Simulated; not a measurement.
# O8Hg2S2, a composed functional: a self-consistent calculation at fixed positions

Program: an electronic-structure code (development build), plane waves with its own PAW datasets. The cell is strained, with displaced atoms. It was generated, and needn't be a real material.

## Input

Lengths are in Å, energies in eV and positions fractional. Keys for the starting density, mixing and convergence are left out.

```yaml
crystal:
  lattice:
    - [4.800784, 0.070856, -0.041809]
    - [0.071389, 4.934259, 0.107698]
    - [-0.057502, 0.147015, 6.426977]
  atoms:
    - { symbol: O, position: [0.675641, 0.058181, 0.001559] }
    - { symbol: O, position: [0.285803, 0.54532, 0.493032] }
    - { symbol: O, position: [0.389503, 0.66624, 0.019639] }
    - { symbol: O, position: [0.638811, 0.190968, 0.485184] }
    - { symbol: O, position: [0.806124, 0.640456, 0.202363] }
    - { symbol: O, position: [0.816188, 0.66754, 0.803543] }
    - { symbol: O, position: [0.186267, 0.157411, 0.69118] }
    - { symbol: O, position: [0.174391, 0.163207, 0.303641] }
    - { symbol: Hg, position: [0.1619, 0.250467, 0.001933] }
    - { symbol: Hg, position: [0.831242, 0.756191, 0.490395] }
    - { symbol: S, position: [0.676194, 0.739979, 0.002639] }
    - { symbol: S, position: [0.326004, 0.24014, 0.47704] }
kpoints:
  mp_grid: { grid: [4, 4, 3], shift: [0.5, 0.5, 0.5] }
magnetization:
  spin_polarized: false
scf:
  occupations: { method: gaussian, width: 0.025 }
  lower_state_search: "off"
hamiltonian:
  pseudopotentials: { kind: paw }
  xc:
    exchange: { pbe: { weight: 1.0, kappa: 0.962, mu: 0.1698 } }
    correlation: pbesol
basis:
  ecutwfc: 420
```

## Result

- Free energy: -33802.0137 eV per cell, -2816.8345 eV per atom (its zero depends on the PAW datasets)
- Energy extrapolated to zero smearing: -33802.0137 eV per cell
- Valence electrons: 100
- k-points at the start of the run: 24
- Spin: not polarised

Electrons near each atom are the smooth valence density's integral over a sphere (radii in Å: O 0.95, Hg 1.40, S 1.32). The spheres may overlap, only waves up to 11 Å⁻¹ are summed, and the values aren't ionic charges.

| Atom | Electrons |
|---|---|
| O 1 | 5.79 |
| O 2 | 5.88 |
| O 3 | 5.98 |
| O 4 | 5.84 |
| O 5 | 6.01 |
| O 6 | 5.92 |
| O 7 | 5.83 |
| O 8 | 6.12 |
| Hg 9 | 18.61 |
| Hg 10 | 18.67 |
| S 11 | 9.83 |
| S 12 | 9.77 |

Long-wave Fourier components of the smooth valence density, as the integral over the cell of the density times exp(-iG·r), in electrons:

| h k l | d, Å | Re | Im |
|---|---|---|---|
| 0 0 1 | 6.421 | -0.31 | -3.61 |
| 0 1 0 | 4.929 | -0.67 | -1.04 |
| 1 0 0 | 4.799 | 10.1 | 0.83 |
| 0 1 1 | 3.998 | 0.64 | -10.7 |
| 1 0 -1 | 3.879 | -1.88 | -11.7 |
| 0 1 -1 | 3.827 | 0.74 | -12.8 |
| 1 0 1 | 3.810 | -1.11 | -10.6 |
| 1 1 0 | 3.491 | -34.3 | 1.23 |
| 1 -1 0 | 3.388 | 33.8 | 2.83 |
| 0 0 2 | 3.211 | 34.8 | 1.95 |
| 1 1 1 | 3.091 | -1.86 | -18.3 |
| 1 -1 -1 | 3.053 | -1.91 | 17.2 |
| 1 1 -1 | 3.043 | -1.33 | -18.2 |
| 1 -1 1 | 2.943 | -1.08 | 16.0 |

This state isn't known to be the ground state.
